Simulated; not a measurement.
# Cl8Li6Au, PBE: a self-consistent calculation at fixed positions

Program: an electronic-structure code (development build), plane waves with its own PAW datasets. The cell is a crystal's, with a point defect. It was generated, and needn't be a real material.

## Input

Lengths are in Å, energies in eV and positions fractional. Keys for the starting density, mixing and convergence are left out.

```yaml
crystal:
  lattice:
    - [0.11159, 4.939021, 5.135606]
    - [4.974719, 0.05025, 5.196946]
    - [5.034189, 5.059831, -0.00922]
  atoms:
    - { symbol: Cl, position: [0.748185, 0.203214, 0.251204] }
    - { symbol: Cl, position: [0.216163, 0.757818, 0.257785] }
    - { symbol: Cl, position: [0.232272, 0.750997, 0.772072] }
    - { symbol: Cl, position: [0.764657, 0.225637, 0.793399] }
    - { symbol: Cl, position: [0.228805, 0.24679, 0.775319] }
    - { symbol: Li, position: [0.69064, 0.828996, 0.219898] }
    - { symbol: Cl, position: [0.259084, 0.24313, 0.294017] }
    - { symbol: Cl, position: [0.747037, 0.707265, 0.769258] }
    - { symbol: Cl, position: [0.481059, 0.987849, 0.008317] }
    - { symbol: Li, position: [0.553276, 0.013458, 0.468543] }
    - { symbol: Li, position: [0.988847, 0.500582, 0.531124] }
    - { symbol: Li, position: [0.000667, 0.438955, 0.03229] }
    - { symbol: Li, position: [0.466605, 0.542135, 0.953054] }
    - { symbol: Li, position: [0.01677, 0.000163, 0.468689] }
    - { symbol: Au, position: [0.027828, 0.010021, 0.981389] }
kpoints:
  mp_grid: { grid: [3, 3, 3], shift: [0.5, 0.5, 0.5] }
magnetization:
  spin_polarized: false
scf:
  occupations: { method: fermi_dirac }
  lower_state_search: "off"
hamiltonian:
  pseudopotentials: { kind: paw }
  xc: pbe
basis:
  ecutwfc: 420
```

## Result

- Free energy: -23025.4000 eV per cell, -1535.0267 eV per atom (its zero depends on the PAW datasets)
- Energy extrapolated to zero smearing: -23025.3141 eV per cell
- Valence electrons: 93
- k-points at the start of the run: 14
- Spin: not polarised

Electrons near each atom are the smooth valence density's integral over a sphere (radii in Å: Cl 1.28, Li 1.40, Au 1.40). The spheres may overlap, only waves up to 11 Å⁻¹ are summed, and the values aren't ionic charges.

| Atom | Electrons |
|---|---|
| Cl 1 | 6.41 |
| Cl 2 | 6.36 |
| Cl 3 | 6.36 |
| Cl 4 | 6.38 |
| Cl 5 | 6.48 |
| Li 6 | 2.81 |
| Cl 7 | 6.28 |
| Cl 8 | 6.31 |
| Cl 9 | 6.40 |
| Li 10 | 3.20 |
| Li 11 | 3.04 |
| Li 12 | 2.72 |
| Li 13 | 3.14 |
| Li 14 | 2.77 |
| Au 15 | 18.33 |

Long-wave Fourier components of the smooth valence density, as its integral over the cell times exp(-iG·r), in electrons:

| h k l | d, Å | Re | Im |
|---|---|---|---|
| 0 0 1 | 5.881 | 22.4 | 4.88 |
| 1 1 1 | 5.867 | 19.2 | -7.36 |
| 0 1 0 | 5.783 | 22.9 | -4.78 |
| 1 0 0 | 5.691 | 14.6 | -6.88 |
| 1 1 0 | 5.170 | 11.0 | -3.66 |
| 1 0 1 | 4.972 | 4.87 | 1.46 |
| 0 1 1 | 4.946 | 11.4 | -3.69 |
| 0 1 -1 | 3.609 | 15.0 | 3.57 |
| 1 2 1 | 3.593 | 9.12 | -3.33 |
| 1 1 2 | 3.569 | 4.24 | 1.05 |
| 2 1 1 | 3.558 | 14.3 | -3.57 |
| 1 0 -1 | 3.555 | 8.59 | -4.17 |
| 1 -1 0 | 3.447 | 4.11 | 1.46 |
| 1 1 -1 | 3.107 | 7.12 | -5.02 |

This state isn't known to be the ground state.
